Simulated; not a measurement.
# O6TiRuB2, PBE +U: a self-consistent calculation at fixed positions

Program: an electronic-structure code (development build), plane waves with its own PAW datasets. The cell is a crystal's, with a point defect. It was generated, and needn't be a real material.

## Input

Lengths are in Å, energies in eV and positions fractional. Keys for the starting density, mixing and convergence are left out.

```yaml
crystal:
  lattice:
    - [2.307667, 4.118649, 0.062127]
    - [-2.359844, 4.148773, 0.044835]
    - [0.035835, -2.689941, 4.939293]
  atoms:
    - { symbol: O, position: [0.919994, 0.261254, 0.748315] }
    - { symbol: O, position: [0.529648, 0.955886, 0.75618] }
    - { symbol: O, position: [0.221836, 0.558919, 0.731872] }
    - { symbol: O, position: [0.040373, 0.794261, 0.247488] }
    - { symbol: O, position: [0.429937, 0.029227, 0.243333] }
    - { symbol: O, position: [0.761389, 0.478794, 0.261266] }
    - { symbol: Ti, position: [0.9994, 0.996749, 0.981841], spin: 1.0 }
    - { symbol: Ru, position: [0.508582, 0.484495, 0.501443], spin: 2.0 }
    - { symbol: B, position: [0.262846, 0.246543, 0.733214] }
    - { symbol: B, position: [0.741929, 0.771294, 0.263924] }
kpoints:
  mp_grid: { grid: [5, 5, 4], shift: [0.0, 0.5, 0.0] }
magnetization:
  spin_polarized: true
scf:
  occupations: { method: fermi_dirac }
hamiltonian:
  pseudopotentials: { kind: paw }
  xc: pbe
  hubbard:
    projectors: atomic
    sites:
      - { species: Ru, l: d, u_eff: 0.53 }
      - { species: Ti, l: d, u_eff: 1.05 }
basis:
  ecutwfc: 420
```

## Result

- Free energy: -12097.8910 eV per cell, -1209.7891 eV per atom (its zero depends on the PAW datasets)
- Energy extrapolated to zero smearing: -12097.8478 eV per cell
- Valence electrons: 70
- k-points at the start of the run: 51
- Spin: collinear
- Total spin moment of the cell: about 0.1 μB

Electrons near each atom are the smooth valence density's integral over a sphere (radii in Å: O 0.95, Ti 1.40, Ru 1.40, B 1.15). The spheres may overlap, only waves up to 11 Å⁻¹ are summed, and the values aren't ionic charges. The spin moments are the program's own, from other spheres that don't overlap.

| Atom | Electrons | Spin moment, μB |
|---|---|---|
| O 1 | 5.79 | -0.02 |
| O 2 | 5.92 | 0.00 |
| O 3 | 5.89 | -0.01 |
| O 4 | 5.78 | -0.01 |
| O 5 | 5.91 | -0.01 |
| O 6 | 5.89 | -0.01 |
| Ti 7 | 11.35 | 0.22 |
| Ru 8 | 15.32 | -0.14 |
| B 9 | 4.71 | 0.00 |
| B 10 | 5.13 | 0.00 |

Long-wave Fourier components of the smooth valence density, as its integral over the cell times exp(-iG·r), in electrons:

| h k l | d, Å | Re | Im |
|---|---|---|---|
| 0 0 1 | 4.974 | -4.48 | 1.06 |
| 1 1 -1 | 3.956 | -1.53 | -1.65 |
| 0 1 0 | 3.948 | -1.68 | 0.50 |
| 1 0 0 | 3.920 | -2.26 | 0.71 |
| 1 1 0 | 3.656 | 12.4 | -1.16 |
| 0 1 -1 | 3.575 | 12.3 | 2.07 |
| 1 0 -1 | 3.525 | 12.4 | -0.85 |
| 1 0 1 | 2.768 | 19.9 | 0.01 |
| 0 1 1 | 2.764 | 22.8 | 0.34 |
| 1 1 -2 | 2.733 | 19.0 | 1.04 |
| 0 0 2 | 2.487 | -10.9 | 0.64 |
| 1 1 1 | 2.450 | -3.60 | 0.51 |
| 0 1 -2 | 2.403 | -2.98 | -3.35 |
| 1 2 -1 | 2.386 | 2.77 | 2.62 |

This state isn't known to be the ground state.
